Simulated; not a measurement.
# P2Pd2Sr, PBE: a self-consistent calculation at fixed positions

Program: an electronic-structure code (development build), plane waves with its own PAW datasets. The cell is strained, with displaced atoms. It was generated, and needn't be a real material.

## Input

Lengths are in Å, energies in eV and positions fractional. Keys for the starting density, mixing and convergence are left out.

```yaml
crystal:
  lattice:
    - [-0.0178, 4.212017, 0.048325]
    - [4.161544, -0.0178, -0.039046]
    - [2.116613, 2.041736, -4.926661]
  atoms:
    - { symbol: P, position: [0.364374, 0.358544, 0.278736] }
    - { symbol: P, position: [0.623405, 0.630109, 0.740082] }
    - { symbol: Pd, position: [0.765553, 0.282783, 0.47427] }
    - { symbol: Pd, position: [0.274215, 0.806886, 0.442587] }
    - { symbol: Sr, position: [0.033373, 0.970388, 0.971764] }
kpoints:
  mp_grid: { grid: [5, 5, 4], shift: [0.5, 0.5, 0.0] }
magnetization:
  spin_polarized: false
scf:
  occupations: { method: fermi_dirac }
  lower_state_search: "off"
hamiltonian:
  pseudopotentials: { kind: paw }
  xc: pbe
basis:
  ecutwfc: 420
```

## Result

- Free energy: -19004.4052 eV per cell, -3800.8810 eV per atom (its zero depends on the PAW datasets)
- Energy extrapolated to zero smearing: -19004.3749 eV per cell
- Valence electrons: 56
- k-points at the start of the run: 51
- Spin: not polarised

Electrons near each atom are the smooth valence density's integral over a sphere (radii in Å: P 1.39, Pd 1.40, Sr 1.40). The spheres may overlap, only waves up to 11 Å⁻¹ are summed, and the values aren't ionic charges.

| Atom | Electrons |
|---|---|
| P 1 | 5.30 |
| P 2 | 4.62 |
| Pd 3 | 17.67 |
| Pd 4 | 17.75 |
| Sr 5 | 8.15 |

Long-wave Fourier components of the smooth valence density, as its integral over the cell times exp(-iG·r), in electrons:

| h k l | d, Å | Re | Im |
|---|---|---|---|
| 0 0 1 | 4.930 | -22.9 | -6.47 |
| 1 0 0 | 3.905 | 1.41 | -1.30 |
| 0 1 1 | 3.859 | 2.64 | 2.21 |
| 1 0 1 | 3.841 | 0.58 | -0.42 |
| 0 1 0 | 3.809 | 4.34 | 0.44 |
| 1 -1 0 | 2.972 | -15.2 | -5.41 |
| 1 1 1 | 2.948 | -14.9 | 4.11 |
| 1 0 -1 | 2.620 | 7.96 | -2.24 |
| 0 1 2 | 2.602 | 2.79 | 1.17 |
| 1 -1 -1 | 2.579 | 23.2 | -4.14 |
| 1 0 2 | 2.563 | 8.78 | 1.71 |
| 0 1 -1 | 2.556 | 2.55 | 2.06 |
| 1 1 0 | 2.533 | 21.7 | -8.00 |
| 1 1 2 | 2.527 | 22.8 | 3.46 |

This state isn't known to be the ground state.
